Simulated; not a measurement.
# Pd12As24, a composed functional: a self-consistent calculation at fixed positions

Program: an electronic-structure code (development build), plane waves with its own PAW datasets. The cell is a slab in vacuum. It was generated, and needn't be a real material.

## Input

Lengths are in Å, energies in eV and positions fractional. Keys for the starting density, mixing and convergence are left out.

```yaml
crystal:
  lattice:
    - [6.275915, 0.0, 0.0]
    - [-0.267498, -5.95385, 0.0]
    - [0.0, 0.0, 34.04739974]
  atoms:
    - { symbol: Pd, position: [0.003873, 0.004921, 0.27442956] }
    - { symbol: Pd, position: [0.006855, 0.038884, 0.45039818] }
    - { symbol: Pd, position: [0.044779, 0.060169, 0.63656489] }
    - { symbol: Pd, position: [0.50496, 0.5033, 0.27481589] }
    - { symbol: Pd, position: [0.540203, 0.540031, 0.45603094] }
    - { symbol: Pd, position: [0.55678, 0.565692, 0.63499356] }
    - { symbol: Pd, position: [0.523718, 0.007102, 0.36338556] }
    - { symbol: Pd, position: [0.554625, 0.049854, 0.54323756] }
    - { symbol: Pd, position: [0.555537, 0.084228, 0.72539155] }
    - { symbol: Pd, position: [0.008186, 0.520688, 0.36528022] }
    - { symbol: Pd, position: [0.047279, 0.546105, 0.54776679] }
    - { symbol: Pd, position: [0.067656, 0.568477, 0.72500187] }
    - { symbol: As, position: [0.414033, 0.393671, 0.34348151] }
    - { symbol: As, position: [0.427249, 0.42443, 0.52402805] }
    - { symbol: As, position: [0.431504, 0.446387, 0.70757953] }
    - { symbol: As, position: [0.138499, 0.916478, 0.38349453] }
    - { symbol: As, position: [0.146858, 0.927342, 0.56383112] }
    - { symbol: As, position: [0.182425, 0.953127, 0.74780419] }
    - { symbol: As, position: [0.902133, 0.610769, 0.29296973] }
    - { symbol: As, position: [0.90973, 0.657342, 0.47886685] }
    - { symbol: As, position: [0.935546, 0.684929, 0.65562995] }
    - { symbol: As, position: [0.61066, 0.142489, 0.24965196] }
    - { symbol: As, position: [0.64987, 0.152129, 0.4327306] }
    - { symbol: As, position: [0.674456, 0.176941, 0.61641813] }
    - { symbol: As, position: [0.624685, 0.634156, 0.38395812] }
    - { symbol: As, position: [0.668147, 0.654346, 0.56611379] }
    - { symbol: As, position: [0.684034, 0.705943, 0.75034804] }
    - { symbol: As, position: [0.883934, 0.137313, 0.34150034] }
    - { symbol: As, position: [0.916765, 0.173663, 0.5250157] }
    - { symbol: As, position: [0.937045, 0.18501, 0.70611906] }
    - { symbol: As, position: [0.115865, 0.385268, 0.25551819] }
    - { symbol: As, position: [0.157924, 0.407307, 0.43436576] }
    - { symbol: As, position: [0.174759, 0.426953, 0.6173621] }
    - { symbol: As, position: [0.384233, 0.893405, 0.29584784] }
    - { symbol: As, position: [0.429587, 0.911366, 0.47601226] }
    - { symbol: As, position: [0.432593, 0.932984, 0.65541075] }
kpoints:
  mp_grid: { grid: [3, 3, 1], shift: [0.0, 0.0, 0.0] }
magnetization:
  spin_polarized: false
scf:
  occupations: { method: fermi_dirac }
  lower_state_search: "off"
hamiltonian:
  pseudopotentials: { kind: paw }
  xc: { exchange: { pbe: 0.56, rpbe: 0.44 }, correlation: pbe }
efield:
  axis: 3
  dipole_correction: true
  amplitude: 0.009
basis:
  ecutwfc: 420
```

## Result

- Free energy: -200329.5805 eV per cell, -5564.7106 eV per atom (its zero depends on the PAW datasets)
- Energy extrapolated to zero smearing: -200329.3058 eV per cell
- Valence electrons: 576
- k-points at the start of the run: 5
- Spin: not polarised

Electrons near each atom are the smooth valence density's integral over a sphere (radii in Å: Pd 1.40, As 1.40). The spheres may overlap, only waves up to 11 Å⁻¹ are summed, and the values aren't ionic charges.

| Atom | Electrons |
|---|---|
| Pd 1 | 17.35 |
| Pd 2 | 17.44 |
| Pd 3 | 17.51 |
| Pd 4 | 17.38 |
| Pd 5 | 17.51 |
| Pd 6 | 17.47 |
| Pd 7 | 17.53 |
| Pd 8 | 17.41 |
| Pd 9 | 17.38 |
| Pd 10 | 17.35 |
| Pd 11 | 17.49 |
| Pd 12 | 17.35 |
| As 13 | 14.06 |
| As 14 | 14.06 |
| As 15 | 14.03 |
| As 16 | 14.01 |
| As 17 | 14.03 |
| As 18 | 13.90 |
| As 19 | 14.12 |
| As 20 | 13.97 |
| As 21 | 14.03 |
| As 22 | 13.87 |
| As 23 | 14.08 |
| As 24 | 14.01 |
| As 25 | 14.15 |
| As 26 | 14.05 |
| As 27 | 13.78 |
| As 28 | 14.03 |
| As 29 | 14.09 |
| As 30 | 14.03 |
| As 31 | 14.06 |
| As 32 | 13.98 |
| As 33 | 14.06 |
| As 34 | 13.98 |
| As 35 | 14.03 |
| As 36 | 14.00 |

Long-wave Fourier components of the smooth valence density, as the integral over the cell of the density times exp(-iG·r), in electrons:

| h k l | d, Å | Re | Im |
|---|---|---|---|
| 0 0 1 | 34.047 | -335 | -0.21 |
| 0 0 2 | 17.024 | -47.1 | 0.78 |
| 0 0 3 | 11.349 | 109 | 0.45 |
| 0 0 4 | 8.512 | 46.1 | -2.73 |
| 0 0 5 | 6.809 | -60.2 | 1.98 |
| 1 0 0 | 6.270 | -0.76 | 7.72 |
| 1 0 1 | 6.166 | 2.56 | -5.27 |
| 1 0 -1 | 6.166 | -1.76 | -9.80 |
| 0 1 0 | 5.954 | 0.86 | -5.27 |
| 1 0 2 | 5.883 | -2.39 | 3.34 |
| 1 0 -2 | 5.883 | 0.41 | 10.8 |
| 0 1 1 | 5.865 | -15.0 | 5.74 |
| 0 1 -1 | 5.865 | 20.3 | -3.30 |
| 0 0 6 | 5.675 | -47.3 | 0.62 |

This state isn't known to be the ground state.
